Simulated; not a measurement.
# Zr4O8Co, PBE +U: a self-consistent calculation at fixed positions

Program: an electronic-structure code (development build), plane waves with its own PAW datasets. The cell is a crystal's, with a point defect. It was generated, and needn't be a real material.

## Input

Lengths are in Å, energies in eV and positions fractional. Keys for the starting density, mixing and convergence are left out.

```yaml
crystal:
  lattice:
    - [5.395587, -0.017637, -0.009917]
    - [-0.016805, 5.137186, 0.008914]
    - [-0.980895, 0.012568, 5.397623]
  atoms:
    - { symbol: Zr, position: [0.269115, 0.058366, 0.224526] }
    - { symbol: Zr, position: [0.721189, 0.54053, 0.284616] }
    - { symbol: Zr, position: [0.710996, 0.948238, 0.807398] }
    - { symbol: Zr, position: [0.268448, 0.433713, 0.711186] }
    - { symbol: O, position: [0.079474, 0.341733, 0.339301] }
    - { symbol: O, position: [0.936245, 0.837623, 0.166422] }
    - { symbol: O, position: [0.919892, 0.664332, 0.6589] }
    - { symbol: O, position: [0.078571, 0.179127, 0.84413] }
    - { symbol: O, position: [0.4369, 0.772686, 0.483438] }
    - { symbol: O, position: [0.561555, 0.254691, 0.024792] }
    - { symbol: O, position: [0.538458, 0.241091, 0.527941] }
    - { symbol: O, position: [0.435163, 0.729541, 0.98886] }
    - { symbol: Co, position: [0.788087, 0.433096, 0.805745], spin: 3.0 }
kpoints:
  mp_grid: { grid: [4, 4, 4], shift: [0.5, 0.0, 0.5] }
magnetization:
  spin_polarized: true
scf:
  occupations: { method: fermi_dirac, width: 0.0152 }
hamiltonian:
  pseudopotentials: { kind: paw }
  xc: pbe
  hubbard:
    sites: [{ species: Co, l: d, u_eff: 3.1 }]
    projectors: all-electron-ortho-atomic
total_charge: 2
basis:
  ecutwfc: 420
```

## Result

- Free energy: -26442.0706 eV per cell, -2034.0054 eV per atom (its zero depends on the PAW datasets)
- Energy extrapolated to zero smearing: -26442.0706 eV per cell
- Valence electrons: 111
- k-points at the start of the run: 32
- Spin: collinear
- Total spin moment of the cell: about 3.0 μB

Electrons near each atom are the smooth valence density's integral over a sphere (radii in Å: Zr 1.40, O 0.95, Co 1.39). The spheres may overlap, only waves up to 11 Å⁻¹ are summed, and the values aren't ionic charges. The spin moments are the program's own, from other spheres that don't overlap.

| Atom | Electrons | Spin moment, μB |
|---|---|---|
| Zr 1 | 10.18 | 0.01 |
| Zr 2 | 10.04 | 0.00 |
| Zr 3 | 10.11 | 0.00 |
| Zr 4 | 10.35 | 0.00 |
| O 5 | 5.75 | 0.01 |
| O 6 | 5.70 | 0.04 |
| O 7 | 5.89 | 0.10 |
| O 8 | 5.80 | 0.08 |
| O 9 | 5.66 | 0.02 |
| O 10 | 5.75 | 0.03 |
| O 11 | 5.74 | 0.07 |
| O 12 | 5.65 | 0.07 |
| Co 13 | 17.58 | 2.07 |

Eigenvalues of the Hubbard occupation matrices (spin up; spin down):

- Co 13 3d: 0.93 0.96 0.97 0.99 0.99; 0.11 0.15 0.30 0.94 0.96

Long-wave Fourier components of the smooth valence density, as its integral over the cell times exp(-iG·r), in electrons:

| h k l | d, Å | Re | Im |
|---|---|---|---|
| 0 0 1 | 5.396 | 5.59 | 13.3 |
| 1 0 0 | 5.307 | -3.36 | 12.9 |
| 0 1 0 | 5.137 | -14.0 | -7.91 |
| 1 0 -1 | 4.180 | 14.2 | 4.39 |
| 0 1 1 | 3.727 | 11.6 | -13.5 |
| 0 1 -1 | 3.714 | 0.20 | 10.3 |
| 1 -1 0 | 3.702 | 1.03 | -11.0 |
| 1 1 0 | 3.680 | -8.74 | -13.5 |
| 1 0 1 | 3.482 | -11.1 | 8.37 |
| 1 -1 -1 | 3.254 | 11.4 | 6.18 |
| 1 1 -1 | 3.231 | 13.3 | -3.36 |
| 1 -1 1 | 2.885 | -6.30 | -8.88 |
| 1 1 1 | 2.880 | 1.09 | -3.55 |
| 0 0 2 | 2.698 | -18.1 | 8.06 |

This state isn't known to be the ground state.
